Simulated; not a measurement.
# Ba3Ge2Al2, PBE: a self-consistent calculation at fixed positions

Program: an electronic-structure code (development build), plane waves with its own PAW datasets. The cell is a known structure type with other elements put in, then strained and with its atoms displaced. It was generated, and needn't be a real material.

## Input

Lengths are in Å, energies in eV and positions fractional. Keys for the starting density, mixing and convergence are left out.

```yaml
crystal:
  lattice:
    - [-0.079811, -0.226689, 5.096107]
    - [4.274977, -0.195091, -0.066035]
    - [1.72331, 9.902006, -3.01763]
  atoms:
    - { symbol: Ba, position: [0.006511, 0.504886, 0.009937] }
    - { symbol: Ge, position: [0.398178, 0.639649, 0.732108] }
    - { symbol: Ge, position: [0.617991, 0.36948, 0.265951] }
    - { symbol: Al, position: [0.466395, 0.058819, 0.880108] }
    - { symbol: Al, position: [0.534491, 0.892885, 0.119949] }
    - { symbol: Ba, position: [0.146445, 0.841969, 0.353417] }
    - { symbol: Ba, position: [0.828792, 0.197491, 0.633028] }
kpoints:
  mp_grid: { grid: [4, 4, 2], shift: [0.5, 0.5, 0.0] }
magnetization:
  spin_polarized: false
scf:
  occupations: { method: fermi_dirac }
  lower_state_search: "off"
hamiltonian:
  pseudopotentials: { kind: paw }
  xc: pbe
basis:
  ecutwfc: 420
```

## Result

- Free energy: -27516.3977 eV per cell, -3930.9140 eV per atom (its zero depends on the PAW datasets)
- Energy extrapolated to zero smearing: -27516.3410 eV per cell
- Valence electrons: 64
- k-points at the start of the run: 16
- Spin: not polarised

Electrons near each atom are the smooth valence density's integral over a sphere (radii in Å: Ba 1.40, Ge 1.40, Al 1.40). The spheres may overlap, only waves up to 11 Å⁻¹ are summed, and the values aren't ionic charges.

| Atom | Electrons |
|---|---|
| Ba 1 | 7.41 |
| Ge 2 | 12.93 |
| Ge 3 | 12.96 |
| Al 4 | 2.14 |
| Al 5 | 2.20 |
| Ba 6 | 7.40 |
| Ba 7 | 7.37 |

Long-wave Fourier components of the smooth valence density, as its integral over the cell times exp(-iG·r), in electrons:

| h k l | d, Å | Re | Im |
|---|---|---|---|
| 0 0 1 | 9.825 | -1.41 | -1.06 |
| 1 0 -1 | 5.029 | -5.95 | 1.06 |
| 0 0 2 | 4.912 | -19.5 | -1.29 |
| 1 0 0 | 4.812 | -8.63 | 1.21 |
| 0 1 0 | 4.246 | -13.6 | 0.38 |
| 1 0 -2 | 4.202 | 14.9 | -0.77 |
| 0 1 1 | 4.084 | -13.8 | 0.88 |
| 1 0 1 | 3.848 | 9.69 | -2.39 |
| 0 1 -1 | 3.734 | 4.69 | 0.87 |
| 0 1 2 | 3.427 | 5.43 | 0.83 |
| 1 -1 -1 | 3.325 | 22.8 | 0.71 |
| 0 0 3 | 3.275 | 16.6 | 0.25 |
| 1 0 -3 | 3.254 | 18.7 | -0.28 |
| 1 1 0 | 3.205 | 22.4 | -1.88 |

This state isn't known to be the ground state.
